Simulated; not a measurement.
# Tl2Gd3, a composed functional: a self-consistent calculation at fixed positions

Program: an electronic-structure code (development build), plane waves with its own PAW datasets. The cell is a crystal's, with a point defect. It was generated, and needn't be a real material.

## Input

Lengths are in Å, energies in eV and positions fractional. Keys for the starting density, mixing and convergence are left out.

```yaml
crystal:
  lattice:
    - [2.626373, 4.592202, 0.008397]
    - [-2.666387, 4.615304, 0.02132]
    - [-0.016121, 0.021403, 6.769779]
  atoms:
    - { symbol: Tl, position: [0.330412, 0.332784, 0.247142] }
    - { symbol: Tl, position: [0.669512, 0.675411, 0.760604] }
    - { symbol: Gd, position: [0.657053, 0.68057, 0.246461] }
    - { symbol: Gd, position: [0.998053, 0.998401, 0.993811] }
    - { symbol: Gd, position: [0.981955, 0.01312, 0.497846] }
kpoints:
  mp_grid: { grid: [4, 4, 3], shift: [0.5, 0.5, 0.5] }
magnetization:
  spin_polarized: false
scf:
  occupations: { method: fermi_dirac }
  lower_state_search: standard
hamiltonian:
  pseudopotentials: { kind: paw }
  xc: { exchange: r2scan, correlation: pbesol }
basis:
  ecutwfc: 500
```

## Result

- Free energy: -50995.6266 eV per cell, -10199.1253 eV per atom (its zero depends on the PAW datasets)
- Energy extrapolated to zero smearing: -50995.4575 eV per cell
- Valence electrons: 80
- k-points at the start of the run: 24
- Spin: not polarised

Electrons near each atom are the smooth valence density's integral over a sphere (radii in Å: Tl 1.40, Gd 1.40). The spheres may overlap, only waves up to 11 Å⁻¹ are summed, and the values aren't ionic charges.

| Atom | Electrons |
|---|---|
| Tl 1 | 11.45 |
| Tl 2 | 11.35 |
| Gd 3 | 15.94 |
| Gd 4 | 15.84 |
| Gd 5 | 15.84 |

Long-wave Fourier components of the smooth valence density, as its integral over the cell times exp(-iG·r), in electrons:

| h k l | d, Å | Re | Im |
|---|---|---|---|
| 0 0 1 | 6.770 | 1.31 | -15.5 |
| 0 1 0 | 4.606 | 12.4 | 11.8 |
| 1 1 0 | 4.604 | 9.74 | -10.7 |
| 1 0 0 | 4.571 | 10.3 | 13.2 |
| 0 1 1 | 3.821 | -4.30 | 7.68 |
| 1 1 1 | 3.818 | 3.30 | 5.70 |
| 1 1 -1 | 3.796 | -4.38 | -7.06 |
| 0 1 -1 | 3.795 | 3.45 | -4.08 |
| 1 0 -1 | 3.790 | 4.20 | -7.73 |
| 1 0 1 | 3.787 | -5.08 | 6.42 |
| 0 0 2 | 3.385 | -4.24 | 1.42 |
| 0 1 2 | 2.737 | 28.8 | -8.56 |
| 1 1 2 | 2.735 | 31.6 | 9.35 |
| 1 0 -2 | 2.721 | 31.1 | -7.63 |

This state isn't known to be the ground state.
